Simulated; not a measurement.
# MgN2Be2, a composed functional: a self-consistent calculation at fixed positions

Program: an electronic-structure code (development build), plane waves with its own PAW datasets. The cell is a slab in vacuum. It was generated, and needn't be a real material.

## Input

Lengths are in Å, energies in eV and positions fractional. Keys for the starting density, mixing and convergence are left out.

```yaml
crystal:
  lattice:
    - [4.879998, 0.0, 0.0]
    - [-0.029888, 2.885897, 0.0]
    - [0.0, 0.0, 18.68788697]
  atoms:
    - { symbol: Mg, position: [0.009383, 0.595238, 0.54515992] }
    - { symbol: "N", position: [0.275549, 0.104965, 0.49632091] }
    - { symbol: "N", position: [0.724622, 0.603908, 0.45573698] }
    - { symbol: Be, position: [0.639912, 0.10189, 0.50001787] }
    - { symbol: Be, position: [0.378644, 0.587515, 0.45484008] }
kpoints:
  mp_grid: { grid: [4, 6, 1], shift: [0.0, 0.5, 0.0] }
magnetization:
  spin_polarized: false
scf:
  occupations: { method: fermi_dirac }
  lower_state_search: "off"
hamiltonian:
  pseudopotentials: { kind: paw }
  xc: { exchange: r2scan, correlation: pbe }
efield:
  axis: 3
  dipole_correction: true
basis:
  ecutwfc: 500
```

## Result

- Free energy: -2883.1618 eV per cell, -576.6324 eV per atom (its zero depends on the PAW datasets)
- Energy extrapolated to zero smearing: -2883.1381 eV per cell
- Valence electrons: 24
- k-points at the start of the run: 12
- Spin: not polarised

Electrons near each atom are the smooth valence density's integral over a sphere (radii in Å: Mg 1.40, N 1.02, Be 1.31). The spheres may overlap, only waves up to 11 Å⁻¹ are summed, and the values aren't ionic charges.

| Atom | Electrons |
|---|---|
| Mg 1 | 9.27 |
| N 2 | 5.02 |
| N 3 | 4.91 |
| Be 4 | 3.24 |
| Be 5 | 3.28 |

Long-wave Fourier components of the smooth valence density, as the integral over the cell of the density times exp(-iG·r), in electrons:

| h k l | d, Å | Re | Im |
|---|---|---|---|
| 0 0 1 | 18.688 | -23.0 | 0.69 |
| 0 0 2 | 9.344 | 20.3 | -1.28 |
| 0 0 3 | 6.229 | -16.3 | 1.76 |
| 1 0 0 | 4.880 | 5.38 | -0.29 |
| 1 0 1 | 4.721 | -3.98 | 3.09 |
| 1 0 -1 | 4.721 | -6.21 | -2.19 |
| 0 0 4 | 4.672 | 11.8 | -2.13 |
| 1 0 2 | 4.325 | 2.21 | -5.83 |
| 1 0 -2 | 4.325 | 6.37 | 4.08 |
| 1 0 3 | 3.841 | -0.30 | 8.15 |
| 1 0 -3 | 3.841 | -5.85 | -5.22 |
| 0 0 5 | 3.738 | -7.23 | 2.39 |
| 1 0 4 | 3.375 | -1.52 | -9.78 |
| 1 0 -4 | 3.375 | 4.72 | 5.61 |

This state isn't known to be the ground state.
